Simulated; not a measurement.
# TiO, a composed functional: a self-consistent calculation at fixed positions

Program: an electronic-structure code (development build), plane waves with its own PAW datasets. The cell is a known structure type with other elements put in, then strained and with its atoms displaced. It was generated, and needn't be a real material.

## Input

Lengths are in Å, energies in eV and positions fractional. Keys for the starting density, mixing and convergence are left out.

```yaml
crystal:
  lattice:
    - [0.031515, 2.082283, 2.101304]
    - [2.21677, 0.003391, 2.129429]
    - [2.1519, 2.045537, 0.068261]
  atoms:
    - { symbol: Ti, position: [0.975722, 0.022687, 0.995501], spin: 1.0 }
    - { symbol: O, position: [0.508787, 0.482572, 0.515624], spin: 0.0 }
kpoints:
  mp_grid: { grid: [5, 4, 5], shift: [0, 0, 0] }
magnetization:
  spin_polarized: true
scf:
  occupations: { method: fermi_dirac }
hamiltonian:
  pseudopotentials: { kind: paw }
  xc:
    exchange: pbe
    correlation: pbe
    exx: { coeff: 0.131, omega: 0.109 }
basis:
  ecutwfc: 420
```

## Result

The hybrid ran on the mesh above. Its free energy and density were then corrected to a 7×7×7 mesh, by adding the change that a PBE run showed between the two meshes.

- Free energy: -3068.5157 eV per cell, -1534.2578 eV per atom (its zero depends on the PAW datasets)
- Valence electrons: 18
- k-points at the start of the run: 51
- Spin: collinear, with every site's spin moment under 0.01 μB

Electrons near each atom are the smooth valence density's integral over a sphere (radii in Å: Ti 1.40, O 0.95). The spheres may overlap, only waves up to 11 Å⁻¹ are summed, and the values aren't ionic charges.

| Atom | Electrons |
|---|---|
| Ti 1 | 11.67 |
| O 2 | 5.86 |

Long-wave Fourier components of the smooth valence density, as its integral over the cell times exp(-iG·r), in electrons:

| h k l | d, Å | Re | Im |
|---|---|---|---|
| 1 1 1 | 2.467 | 2.35 | 0.41 |
| 0 1 0 | 2.459 | 2.30 | -1.32 |
| 1 0 0 | 2.420 | 2.22 | 1.14 |
| 0 0 1 | 2.363 | 2.22 | 0.54 |
| 0 1 1 | 2.167 | 8.69 | -0.58 |
| 1 1 0 | 2.079 | 8.25 | 0.22 |
| 1 0 1 | 2.062 | 8.05 | 0.42 |
| 1 2 1 | 1.536 | 5.07 | -0.20 |
| 1 -1 0 | 1.506 | 4.71 | 0.55 |
| 1 1 2 | 1.482 | 4.66 | -0.07 |
| 2 1 1 | 1.479 | 4.59 | 0.36 |
| 1 0 -1 | 1.467 | 4.57 | 0.43 |
| 0 1 -1 | 1.450 | 4.36 | -0.10 |
| 0 2 1 | 1.316 | 0.80 | -0.70 |

This state isn't known to be the ground state.
